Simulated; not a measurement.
# AuO2Cr, a composed functional: a self-consistent calculation at fixed positions

Program: an electronic-structure code (development build), plane waves with its own PAW datasets. The cell is a known structure type with other elements put in, then strained and with its atoms displaced. It was generated, and needn't be a real material.

## Input

Lengths are in Å, energies in eV and positions fractional. Keys for the starting density, mixing and convergence are left out.

```yaml
crystal:
  lattice:
    - [3.154662, 0.011083, -0.02196]
    - [-1.567733, 2.681041, 0.046134]
    - [-0.048496, -1.713237, 5.839474]
  atoms:
    - { symbol: Au, position: [0.011399, 0.980691, 0.989934] }
    - { symbol: O, position: [0.053443, 0.215539, 0.313272] }
    - { symbol: O, position: [0.899256, 0.828691, 0.679404] }
    - { symbol: Cr, position: [0.467921, 0.970719, 0.508958], spin: 3.0 }
kpoints:
  mp_grid: { grid: [4, 4, 2], shift: [0, 0, 0] }
magnetization:
  spin_polarized: true
scf:
  occupations: { method: methfessel_paxton, width: 0.0421 }
hamiltonian:
  pseudopotentials: { kind: paw }
  xc: { exchange: pbe, correlation: pbe, exx: { coeff: 0.445 } }
basis:
  ecutwfc: 420
```

## Result

The hybrid ran on the mesh above. Its free energy and density were then corrected to a 7×7×3 mesh, by adding the change that a PBE run showed between the two meshes.

- Free energy: -17660.6567 eV per cell, -4415.1642 eV per atom (its zero depends on the PAW datasets)
- Valence electrons: 45
- k-points at the start of the run: 20
- Spin: collinear
- Total spin moment of the cell: about 3.0 μB

Electrons near each atom are the smooth valence density's integral over a sphere (radii in Å: Au 1.40, O 0.95, Cr 1.40). The spheres may overlap, only waves up to 11 Å⁻¹ are summed, and the values aren't ionic charges. The spin moments are the program's own, from other spheres that don't overlap.

| Atom | Electrons | Spin moment, μB |
|---|---|---|
| Au 1 | 18.47 | 0.00 |
| O 2 | 5.80 | -0.04 |
| O 3 | 5.92 | -0.01 |
| Cr 4 | 13.37 | 2.54 |

Long-wave Fourier components of the smooth valence density, as its integral over the cell times exp(-iG·r), in electrons:

| h k l | d, Å | Re | Im |
|---|---|---|---|
| 0 0 1 | 5.861 | -0.15 | 1.59 |
| 0 0 2 | 2.930 | 14.8 | 0.22 |
| 1 0 0 | 2.697 | 9.42 | -1.37 |
| 1 -1 0 | 2.690 | 7.69 | -0.40 |
| 0 1 -1 | 2.645 | 7.86 | -2.39 |
| 1 0 -1 | 2.605 | 18.6 | 0.81 |
| 0 1 0 | 2.588 | 20.9 | 2.36 |
| 1 -1 1 | 2.572 | 20.5 | -0.85 |
| 1 -1 -1 | 2.334 | 9.80 | -3.49 |
| 1 0 1 | 2.320 | 10.7 | 0.07 |
| 0 1 -2 | 2.265 | 9.20 | 3.37 |
| 0 1 1 | 2.162 | -5.85 | 1.37 |
| 1 0 -2 | 2.155 | -5.11 | -4.43 |
| 1 -1 2 | 2.121 | -5.32 | -2.00 |

This state isn't known to be the ground state.
